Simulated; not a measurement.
# Cd2Sb2Ca, PBE: a self-consistent calculation at fixed positions

Program: an electronic-structure code (development build), plane waves with its own PAW datasets. The cell is strained, with displaced atoms. It was generated, and needn't be a real material.

## Input

Lengths are in Å, energies in eV and positions fractional. Keys for the starting density, mixing and convergence are left out.

```yaml
crystal:
  lattice:
    - [2.35892, 4.077773, -0.000471]
    - [-2.371741, 4.085175, 0.011195]
    - [-0.019063, 0.010117, 7.720874]
  atoms:
    - { symbol: Cd, position: [0.363032, 0.325574, 0.623169] }
    - { symbol: Cd, position: [0.680027, 0.656882, 0.375343] }
    - { symbol: Sb, position: [0.326858, 0.275133, 0.24311] }
    - { symbol: Sb, position: [0.6704, 0.661279, 0.782498] }
    - { symbol: Ca, position: [0.031264, 0.004329, 0.991261] }
kpoints:
  mp_grid: { grid: [5, 5, 3], shift: [0.0, 0.5, 0.5] }
magnetization:
  spin_polarized: false
scf:
  occupations: { method: fermi_dirac }
  lower_state_search: "off"
hamiltonian:
  pseudopotentials: { kind: paw }
  xc: pbe
basis:
  ecutwfc: 420
```

## Result

- Free energy: -31296.8431 eV per cell, -6259.3686 eV per atom (its zero depends on the PAW datasets)
- Energy extrapolated to zero smearing: -31296.8422 eV per cell
- Valence electrons: 80
- k-points at the start of the run: 38
- Spin: not polarised

Electrons near each atom are the smooth valence density's integral over a sphere (radii in Å: Cd 1.40, Sb 1.40, Ca 1.40). The spheres may overlap, only waves up to 11 Å⁻¹ are summed, and the values aren't ionic charges.

| Atom | Electrons |
|---|---|
| Cd 1 | 18.66 |
| Cd 2 | 18.70 |
| Sb 3 | 13.20 |
| Sb 4 | 13.18 |
| Ca 5 | 8.40 |

Long-wave Fourier components of the smooth valence density, as its integral over the cell times exp(-iG·r), in electrons:

| h k l | d, Å | Re | Im |
|---|---|---|---|
| 0 0 1 | 7.721 | -14.3 | 0.10 |
| 0 1 0 | 4.098 | -16.7 | -2.63 |
| 1 0 0 | 4.087 | -20.8 | 0.86 |
| 1 1 0 | 4.081 | -21.7 | -3.47 |
| 0 0 2 | 3.860 | -13.4 | 4.08 |
| 0 1 1 | 3.628 | 15.5 | -0.49 |
| 1 0 -1 | 3.617 | 16.8 | 0.73 |
| 1 1 1 | 3.612 | 10.5 | 1.32 |
| 0 1 -1 | 3.612 | 16.4 | 4.11 |
| 1 0 1 | 3.608 | 16.2 | -3.34 |
| 1 1 -1 | 3.604 | 18.2 | -9.02 |
| 0 1 2 | 2.818 | -15.2 | -0.93 |
| 1 0 -2 | 2.811 | 37.3 | -2.77 |
| 1 1 2 | 2.808 | 41.7 | -1.54 |

This state isn't known to be the ground state.
